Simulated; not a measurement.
# Te4Ti5, a composed functional +U: a self-consistent calculation at fixed positions

Program: an electronic-structure code (development build), plane waves with its own PAW datasets. The cell is a slab in vacuum. It was generated, and needn't be a real material.

## Input

Lengths are in Å, energies in eV and positions fractional. Keys for the starting density, mixing and convergence are left out.

```yaml
crystal:
  lattice:
    - [3.702323, 0.0, 0.0]
    - [-1.873242, -7.177342, 0.0]
    - [0.0, 0.0, 15.156226]
  atoms:
    - { symbol: Te, position: [0.037104, 0.791242, 0.281609] }
    - { symbol: Te, position: [0.970447, 0.660759, 0.023804] }
    - { symbol: Te, position: [0.767882, 0.230336, 0.430089] }
    - { symbol: Te, position: [0.323085, 0.345841, 0.22336] }
    - { symbol: Ti, position: [0.144831, 0.011534, 0.124611], spin: 1.0 }
    - { symbol: Ti, position: [0.114814, 0.945298, 0.444835], spin: 1.0 }
    - { symbol: Ti, position: [0.794633, 0.31536, 0.094473], spin: 1.0 }
    - { symbol: Ti, position: [0.676681, 0.067648, 0.26957], spin: 1.0 }
    - { symbol: Ti, position: [0.48826, 0.689147, 0.154169], spin: 1.0 }
kpoints:
  mp_grid: { grid: [5, 3, 1], shift: [0.5, 0.5, 0.0] }
magnetization:
  spin_polarized: true
scf:
  occupations: { method: fermi_dirac }
hamiltonian:
  pseudopotentials: { kind: paw }
  xc: { exchange: { b88: 0.62, pbe: 0.38 }, correlation: lda }
  hubbard:
    projectors: all-electron-ortho-atomic
    sites: [{ species: Ti, l: d, u_eff: 4.69 }]
basis:
  ecutwfc: 420
```

## Result

- Free energy: -40826.6702 eV per cell, -4536.2967 eV per atom (its zero depends on the PAW datasets)
- Energy extrapolated to zero smearing: -40826.6458 eV per cell
- Valence electrons: 124
- k-points at the start of the run: 8
- Spin: collinear
- Total spin moment of the cell: about 2.0 μB

Electrons near each atom are the smooth valence density's integral over a sphere (radii in Å: Te 1.40, Ti 1.40). The spheres may overlap, only waves up to 11 Å⁻¹ are summed, and the values aren't ionic charges. The spin moments are the program's own, from other spheres that don't overlap.

| Atom | Electrons | Spin moment, μB |
|---|---|---|
| Te 1 | 14.54 | -0.02 |
| Te 2 | 14.39 | -0.03 |
| Te 3 | 14.31 | 0.02 |
| Te 4 | 14.54 | -0.02 |
| Ti 5 | 10.85 | -1.54 |
| Ti 6 | 10.68 | -1.61 |
| Ti 7 | 10.88 | 1.61 |
| Ti 8 | 11.03 | 1.55 |
| Ti 9 | 11.00 | 1.52 |

Long-wave Fourier components of the smooth valence density, as its integral over the cell times exp(-iG·r), in electrons:

| h k l | d, Å | Re | Im |
|---|---|---|---|
| 0 0 1 | 15.156 | 13.0 | -79.7 |
| 0 0 2 | 7.578 | -6.07 | -13.7 |
| 0 1 0 | 7.177 | 11.9 | -1.62 |
| 0 1 1 | 6.487 | -23.0 | 4.38 |
| 0 1 -1 | 6.487 | -16.4 | 24.6 |
| 0 1 2 | 5.211 | -0.43 | 12.9 |
| 0 1 -2 | 5.211 | -6.72 | -11.8 |
| 0 0 3 | 5.052 | -10.4 | -14.2 |
| 0 1 3 | 4.131 | -13.3 | 10.9 |
| 0 1 -3 | 4.131 | 3.79 | 18.6 |
| 0 0 4 | 3.789 | 11.5 | 7.85 |
| 0 2 0 | 3.589 | -19.9 | 0.96 |
| 1 -1 0 | 3.588 | -6.25 | -18.1 |
| 1 0 0 | 3.582 | 19.2 | 3.50 |

This state isn't known to be the ground state.
